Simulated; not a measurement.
# Sc2Cu2P2O2, r2SCAN +U with spin-orbit coupling: a self-consistent calculation at fixed positions

Program: an electronic-structure code (development build), plane waves with its own PAW datasets. The cell is a known structure type with other elements put in, then strained and with its atoms displaced. It was generated, and needn't be a real material.

## Input

Lengths are in Å, energies in eV and positions fractional. Keys for the starting density, mixing and convergence are left out.

```yaml
crystal:
  lattice:
    - [3.73522, -0.001188, -0.027655]
    - [-0.001188, 3.743705, -0.006727]
    - [-0.060019, -0.014601, 8.057378]
  atoms:
    - { symbol: Sc, position: [0.267705, 0.28841, 0.66029] }
    - { symbol: Sc, position: [0.748064, 0.728004, 0.348387] }
    - { symbol: Cu, position: [0.762171, 0.243833, 0.001079], spin: 1, spin_axis: [-0.00745, -0.00181, 0.99997] }
    - { symbol: Cu, position: [0.244059, 0.744088, 0.004713], spin: 1, spin_axis: [-0.00745, -0.00181, 0.99997] }
    - { symbol: P, position: [0.277935, 0.258284, 0.167599] }
    - { symbol: P, position: [0.74778, 0.78504, 0.84035] }
    - { symbol: O, position: [0.799665, 0.229731, 0.496269] }
    - { symbol: O, position: [0.27384, 0.718436, 0.493753] }
kpoints:
  mp_grid: { grid: [5, 5, 3], shift: [0.0, 0.0, 0.5] }
magnetization:
  noncollinear: true
  spin_orbit: true
scf:
  occupations: { method: fermi_dirac }
hamiltonian:
  pseudopotentials: { kind: paw_fr }
  xc: r2scan
  hubbard:
    projectors: all-electron-ortho-atomic
    sites: [{ species: Cu, l: d, u: 5.18, j: 0.98 }]
basis:
  ecutwfc: 500
```

## Result

- Free energy: -20200.3136 eV per cell, -2525.0392 eV per atom (its zero depends on the PAW datasets)
- Energy extrapolated to zero smearing: -20200.2717 eV per cell
- Valence electrons: 82
- k-points at the start of the run: 75
- Spin: spinor wavefunctions, with every site's spin moment under 0.01 μB

Electrons near each atom are the smooth valence density's integral over a sphere (radii in Å: Sc 1.40, Cu 1.40, P 1.39, O 0.95). The spheres may overlap, only waves up to 11 Å⁻¹ are summed, and the values aren't ionic charges.

| Atom | Electrons |
|---|---|
| Sc 1 | 9.41 |
| Sc 2 | 9.47 |
| Cu 3 | 19.22 |
| Cu 4 | 19.18 |
| P 5 | 4.74 |
| P 6 | 4.83 |
| O 7 | 5.66 |
| O 8 | 5.68 |

Eigenvalues of the Hubbard occupation matrices (spin and orbital together):

- Cu 3 3d: 0.96 0.96 0.96 0.96 0.97 0.97 0.99 0.99 0.99 0.99
- Cu 4 3d: 0.96 0.96 0.96 0.96 0.97 0.97 0.99 0.99 0.99 0.99

Long-wave Fourier components of the smooth valence density, as its integral over the cell times exp(-iG·r), in electrons:

| h k l | d, Å | Re | Im |
|---|---|---|---|
| 0 0 1 | 8.057 | 18.1 | -0.84 |
| 0 0 2 | 4.028 | 34.5 | -0.05 |
| 0 1 0 | 3.744 | -2.67 | 0.03 |
| 1 0 0 | 3.735 | 1.18 | -0.12 |
| 1 0 -1 | 3.408 | -5.78 | 0.21 |
| 0 1 -1 | 3.400 | -5.68 | -0.20 |
| 0 1 1 | 3.390 | 9.69 | -0.30 |
| 1 0 1 | 3.369 | 8.21 | -0.36 |
| 1 0 -2 | 2.759 | 16.5 | -0.17 |
| 0 1 -2 | 2.747 | 13.0 | -0.27 |
| 0 1 2 | 2.737 | -11.9 | 1.42 |
| 1 0 2 | 2.719 | -10.8 | 1.17 |
| 0 0 3 | 2.686 | 27.5 | -3.02 |
| 1 -1 0 | 2.645 | -21.4 | 4.96 |

This state isn't known to be the ground state.
